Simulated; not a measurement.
# NaNbO3, r2SCAN: a self-consistent calculation at fixed positions

Program: an electronic-structure code (development build), plane waves with its own PAW datasets. The cell matches entry 1011064 of the Crystallography Open Database, at 0.958 times its volume per atom.

## Input

Lengths are in Å, energies in eV and positions fractional. Keys for the starting density, mixing and convergence are left out.

```yaml
crystal:
  lattice:
    - [3.851063, 0.0, 0.0]
    - [0.0, 3.851063, 0.0]
    - [0.0, 0.0, 3.851063]
  atoms:
    - { symbol: Na, position: [0.0, 0.0, 0.0] }
    - { symbol: Nb, position: [0.5, 0.5, 0.5] }
    - { symbol: O, position: [0.5, 0.5, 0.0] }
    - { symbol: O, position: [0.0, 0.5, 0.5] }
    - { symbol: O, position: [0.5, 0.0, 0.5] }
kpoints:
  mp_grid: { grid: [5, 5, 5], shift: [0.5, 0.5, 0.5] }
magnetization:
  spin_polarized: false
scf:
  occupations: { method: fermi_dirac, width: 0.0586 }
  lower_state_search: "off"
hamiltonian:
  pseudopotentials: { kind: paw }
  xc: r2scan
basis:
  ecutwfc: 500
```

## Result

- Free energy: -7763.5149 eV per cell, -1552.7030 eV per atom (its zero depends on the PAW datasets)
- Energy extrapolated to zero smearing: -7763.5149 eV per cell
- Valence electrons: 40
- k-points at the start of the run: 10
- Spin: not polarised

Electrons near each atom are the smooth valence density's integral over a sphere (radii in Å: Na 1.40, Nb 1.40, O 0.95). The spheres may overlap, only waves up to 11 Å⁻¹ are summed, and the values aren't ionic charges.

| Atom | Electrons |
|---|---|
| Na 1 | 8.25 |
| Nb 2 | 12.51 |
| O 3 | 5.87 |
| O 4 | 5.87 |
| O 5 | 5.87 |

Long-wave Fourier components of the smooth valence density, as its integral over the cell times exp(-iG·r), in electrons:

| h k l | d, Å | Re | Im |
|---|---|---|---|
| 0 0 1 | 3.851 | -6.11 | 0.00 |
| 0 1 0 | 3.851 | -6.11 | 0.00 |
| 1 0 0 | 3.851 | -6.11 | 0.00 |
| 0 1 1 | 2.723 | 8.02 | 0.00 |
| 0 1 -1 | 2.723 | 8.02 | 0.00 |
| 1 0 1 | 2.723 | 8.02 | 0.00 |
| 1 0 -1 | 2.723 | 8.02 | 0.00 |
| 1 1 0 | 2.723 | 8.02 | 0.00 |
| 1 -1 0 | 2.723 | 8.02 | 0.00 |
| 1 1 1 | 2.223 | 11.8 | 0.00 |
| 1 1 -1 | 2.223 | 11.8 | 0.00 |
| 1 -1 1 | 2.223 | 11.8 | 0.00 |
| 1 -1 -1 | 2.223 | 11.8 | 0.00 |
| 0 0 2 | 1.925 | 17.4 | 0.00 |

This state isn't known to be the ground state.
